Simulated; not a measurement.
# Pb, revPBE: a self-consistent calculation at fixed positions

Program: an electronic-structure code (development build), plane waves with its own PAW datasets. The system is an isolated atom, molecule or cluster in a periodic box.

## Input

Lengths are in Å, energies in eV and positions fractional. Keys for the starting density, mixing and convergence are left out.

```yaml
crystal:
  lattice:
    - [10.056142, 0.0, 0.0]
    - [0.0, 10.005534, 0.0]
    - [0.0, 0.0, 8.886591]
  atoms:
    - { symbol: Pb, position: [0.841442, 0.140399, 0.348153] }
kpoints:
  mp_grid: { grid: [1, 1, 1], shift: [0.0, 0.0, 0.0] }
magnetization:
  spin_polarized: false
scf:
  occupations: { method: fermi_dirac }
  lower_state_search: "off"
hamiltonian:
  pseudopotentials: { kind: paw }
  xc: revpbe
basis:
  ecutwfc: 420
```

## Result

- Free energy: -11914.4017 eV per cell, -11914.4017 eV per atom (its zero depends on the PAW datasets)
- Energy extrapolated to zero smearing: -11914.2108 eV per cell
- Valence electrons: 14
- k-points at the start of the run: 1
- Spin: not polarised

Electrons near each atom are the smooth valence density's integral over a sphere (radii in Å: Pb 1.40). The spheres may overlap, only waves up to 11 Å⁻¹ are summed, and the values aren't ionic charges.

| Atom | Electrons |
|---|---|
| Pb 1 | 11.85 |

Long-wave Fourier components of the smooth valence density, as its integral over the cell times exp(-iG·r), in electrons:

| h k l | d, Å | Re | Im |
|---|---|---|---|
| 1 0 0 | 10.056 | 7.08 | 10.9 |
| 0 1 0 | 10.005 | 8.27 | -10.1 |
| 0 0 1 | 8.887 | -7.40 | -10.4 |
| 1 1 0 | 7.093 | 12.1 | 1.39 |
| 1 -1 0 | 7.093 | -3.68 | 11.6 |
| 1 0 1 | 6.659 | 4.43 | -11.1 |
| 1 0 -1 | 6.659 | -12.0 | -0.51 |
| 0 1 1 | 6.644 | -11.9 | -0.86 |
| 0 1 -1 | 6.644 | 3.14 | 11.5 |
| 1 1 1 | 5.544 | -5.41 | -9.85 |
| 1 1 -1 | 5.544 | -7.51 | 8.37 |
| 1 -1 1 | 5.544 | 10.7 | -3.42 |
| 1 -1 -1 | 5.544 | -6.77 | -8.98 |
| 2 0 0 | 5.028 | -4.41 | 9.82 |

This state isn't known to be the ground state.
